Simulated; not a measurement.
# S7KSb2In, a composed functional: a self-consistent calculation at fixed positions

Program: an electronic-structure code (development build), plane waves with its own PAW datasets. The cell is a known structure type with other elements put in, then strained and with its atoms displaced. It was generated, and needn't be a real material.

## Input

Lengths are in Å, energies in eV and positions fractional. Keys for the starting density, mixing and convergence are left out.

```yaml
crystal:
  lattice:
    - [4.51354, 5.13195, 0.014401]
    - [4.548831, -5.162929, -0.046726]
    - [1.035539, -0.041719, -6.441886]
  atoms:
    - { symbol: S, position: [0.699738, 0.627738, 0.300861] }
    - { symbol: S, position: [0.372639, 0.286699, 0.690368] }
    - { symbol: S, position: [0.891028, 0.50708, 0.816851] }
    - { symbol: S, position: [0.493522, 0.111747, 0.169324] }
    - { symbol: K, position: [0.925377, 0.082595, 0.49877] }
    - { symbol: Sb, position: [0.968575, 0.651501, 0.069384] }
    - { symbol: Sb, position: [0.360959, 0.033555, 0.903784] }
    - { symbol: In, position: [0.511275, 0.488029, 0.006946] }
    - { symbol: S, position: [0.016158, 0.947579, 0.01033] }
    - { symbol: S, position: [0.172998, 0.526913, 0.251225] }
    - { symbol: S, position: [0.480764, 0.819306, 0.733615] }
kpoints:
  mp_grid: { grid: [3, 3, 3], shift: [0.0, 0.5, 0.5] }
magnetization:
  spin_polarized: false
scf:
  occupations: { method: fermi_dirac }
  lower_state_search: "off"
hamiltonian:
  pseudopotentials: { kind: paw }
  xc: { exchange: r2scan, correlation: pbesol }
basis:
  ecutwfc: 500
```

## Result

- Free energy: -26544.7451 eV per cell, -2413.1586 eV per atom (its zero depends on the PAW datasets)
- Energy extrapolated to zero smearing: -26544.7451 eV per cell
- Valence electrons: 94
- k-points at the start of the run: 14
- Spin: not polarised

Electrons near each atom are the smooth valence density's integral over a sphere (radii in Å: S 1.32, K 1.40, Sb 1.40, In 1.40). The spheres may overlap, only waves up to 11 Å⁻¹ are summed, and the values aren't ionic charges.

| Atom | Electrons |
|---|---|
| S 1 | 5.47 |
| S 2 | 5.60 |
| S 3 | 5.59 |
| S 4 | 5.56 |
| K 5 | 7.78 |
| Sb 6 | 14.25 |
| Sb 7 | 13.95 |
| In 8 | 11.22 |
| S 9 | 5.87 |
| S 10 | 5.57 |
| S 11 | 5.52 |

Long-wave Fourier components of the smooth valence density, as its integral over the cell times exp(-iG·r), in electrons:

| h k l | d, Å | Re | Im |
|---|---|---|---|
| 0 1 0 | 6.767 | -3.56 | 6.04 |
| 1 0 0 | 6.735 | -4.02 | -4.60 |
| 0 0 1 | 6.438 | 31.4 | 1.05 |
| 1 -1 0 | 5.147 | 3.67 | -22.1 |
| 0 1 1 | 5.002 | -0.91 | 20.4 |
| 1 0 1 | 4.945 | 0.69 | -17.1 |
| 1 1 0 | 4.471 | -10.6 | 1.34 |
| 1 0 -1 | 4.409 | -12.7 | 2.81 |
| 0 1 -1 | 4.387 | -13.6 | -1.20 |
| 1 -1 -1 | 4.044 | -4.75 | -24.4 |
| 1 -1 1 | 3.997 | -2.20 | -27.6 |
| 1 1 1 | 3.988 | 3.41 | 0.30 |
| 1 1 -1 | 3.422 | -18.3 | 4.88 |
| 0 2 0 | 3.384 | 20.6 | -18.3 |

This state isn't known to be the ground state.
